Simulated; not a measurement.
# Sn4Co4Tb4, BLYP: a self-consistent calculation at fixed positions

Program: an electronic-structure code (development build), plane waves with its own PAW datasets. The cell is a known structure type with other elements put in, then strained and with its atoms displaced. It was generated, and needn't be a real material.

## Input

Lengths are in Å, energies in eV and positions fractional. Keys for the starting density, mixing and convergence are left out.

```yaml
crystal:
  lattice:
    - [7.024954, -0.014502, 0.193902]
    - [-0.009181, 4.597487, 0.018094]
    - [0.203294, 0.029966, 7.676957]
  atoms:
    - { symbol: Sn, position: [0.775643, 0.234899, 0.621317] }
    - { symbol: Sn, position: [0.743925, 0.785281, 0.131232] }
    - { symbol: Sn, position: [0.262948, 0.270591, 0.860266] }
    - { symbol: Sn, position: [0.248358, 0.751652, 0.373111] }
    - { symbol: Co, position: [0.140576, 0.249916, 0.543993] }
    - { symbol: Co, position: [0.353462, 0.745715, 0.065145] }
    - { symbol: Co, position: [0.638782, 0.242106, 0.933196] }
    - { symbol: Co, position: [0.85264, 0.745782, 0.43876] }
    - { symbol: Tb, position: [0.014939, 0.208699, 0.179994] }
    - { symbol: Tb, position: [0.486847, 0.741964, 0.662638] }
    - { symbol: Tb, position: [0.52013, 0.26042, 0.326965] }
    - { symbol: Tb, position: [0.976676, 0.757319, 0.81431] }
kpoints:
  mp_grid: { grid: [3, 4, 3], shift: [0.0, 0.5, 0.5] }
magnetization:
  spin_polarized: false
scf:
  occupations: { method: fermi_dirac, width: 0.0211 }
  lower_state_search: "off"
hamiltonian:
  pseudopotentials: { kind: paw }
  xc: blyp
basis:
  ecutwfc: 420
```

## Result

- Free energy: -84542.3201 eV per cell, -7045.1933 eV per atom (its zero depends on the PAW datasets)
- Energy extrapolated to zero smearing: -84542.2896 eV per cell
- Valence electrons: 200
- k-points at the start of the run: 18
- Spin: not polarised

Electrons near each atom are the smooth valence density's integral over a sphere (radii in Å: Sn 1.40, Co 1.39, Tb 1.40). The spheres may overlap, only waves up to 11 Å⁻¹ are summed, and the values aren't ionic charges.

| Atom | Electrons |
|---|---|
| Sn 1 | 12.61 |
| Sn 2 | 12.59 |
| Sn 3 | 12.50 |
| Sn 4 | 12.58 |
| Co 5 | 16.59 |
| Co 6 | 16.49 |
| Co 7 | 16.48 |
| Co 8 | 16.58 |
| Tb 9 | 16.97 |
| Tb 10 | 16.99 |
| Tb 11 | 16.99 |
| Tb 12 | 16.95 |

Long-wave Fourier components of the smooth valence density, as the integral over the cell of the density times exp(-iG·r), in electrons:

| h k l | d, Å | Re | Im |
|---|---|---|---|
| 0 0 1 | 7.668 | -5.17 | -1.69 |
| 1 0 0 | 7.017 | 0.37 | 1.44 |
| 1 0 1 | 5.322 | -10.7 | 0.15 |
| 1 0 -1 | 5.043 | -8.34 | -0.33 |
| 0 1 0 | 4.597 | 4.90 | 0.39 |
| 0 1 1 | 3.957 | 3.71 | -3.89 |
| 0 1 -1 | 3.929 | 2.53 | 3.92 |
| 1 -1 0 | 3.853 | 5.86 | 5.25 |
| 1 1 0 | 3.838 | 5.11 | 3.81 |
| 0 0 2 | 3.834 | 6.63 | 0.90 |
| 2 0 0 | 3.509 | 1.51 | 3.21 |
| 1 1 1 | 3.483 | 10.3 | 2.00 |
| 1 -1 1 | 3.475 | -10.2 | -2.18 |
| 1 0 2 | 3.444 | 1.26 | -1.82 |

This state isn't known to be the ground state. Spin polarisation was switched off, and a magnetic state may lie much lower.
